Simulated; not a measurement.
# TlNd3, PBE: a self-consistent calculation at fixed positions

Program: an electronic-structure code (development build), plane waves with its own PAW datasets. The cell is strained, with displaced atoms. It was generated, and needn't be a real material.

## Input

Lengths are in Å, energies in eV and positions fractional. Keys for the starting density, mixing and convergence are left out.

```yaml
crystal:
  lattice:
    - [5.033004, 0.007225, 0.010866]
    - [0.007225, 5.035654, -0.000606]
    - [0.010866, -0.000606, 5.032778]
  atoms:
    - { symbol: Tl, position: [0.007938, 0.001867, 0.013434] }
    - { symbol: Nd, position: [0.975532, 0.501243, 0.508963] }
    - { symbol: Nd, position: [0.506977, 0.995822, 0.50938] }
    - { symbol: Nd, position: [0.482795, 0.508113, 0.995169] }
kpoints:
  mp_grid: { grid: [4, 4, 4], shift: [0.5, 0.0, 0.0] }
magnetization:
  spin_polarized: false
scf:
  occupations: { method: fermi_dirac }
  lower_state_search: "off"
hamiltonian:
  pseudopotentials: { kind: paw }
  xc: pbe
basis:
  ecutwfc: 420
```

## Result

- Free energy: -33433.1135 eV per cell, -8358.2784 eV per atom (its zero depends on the PAW datasets)
- Energy extrapolated to zero smearing: -33432.2711 eV per cell
- Valence electrons: 55
- k-points at the start of the run: 32
- Spin: not polarised

Electrons near each atom are the smooth valence density's integral over a sphere (radii in Å: Tl 1.40, Nd 1.40). The spheres may overlap, only waves up to 11 Å⁻¹ are summed, and the values aren't ionic charges.

| Atom | Electrons |
|---|---|
| Tl 1 | 11.34 |
| Nd 2 | 11.56 |
| Nd 3 | 11.56 |
| Nd 4 | 11.56 |

Long-wave Fourier components of the smooth valence density, as its integral over the cell times exp(-iG·r), in electrons:

| h k l | d, Å | Re | Im |
|---|---|---|---|
| 0 1 0 | 5.036 | -0.09 | 0.77 |
| 1 0 0 | 5.033 | -0.16 | 0.42 |
| 0 0 1 | 5.033 | -0.10 | 0.65 |
| 1 0 1 | 3.567 | 0.35 | -3.78 |
| 1 1 0 | 3.565 | 0.41 | -1.07 |
| 0 1 -1 | 3.560 | 0.38 | 0.95 |
| 0 1 1 | 3.559 | 0.31 | -0.89 |
| 1 -1 0 | 3.555 | 0.37 | 0.22 |
| 1 0 -1 | 3.551 | 0.55 | -1.85 |
| 1 1 1 | 2.913 | 25.3 | -0.33 |
| 1 -1 1 | 2.908 | 25.1 | 0.22 |
| 1 1 -1 | 2.905 | 25.2 | 1.83 |
| 1 -1 -1 | 2.899 | 25.1 | 2.38 |
| 0 2 0 | 2.518 | 20.7 | -0.47 |

This state isn't known to be the ground state.
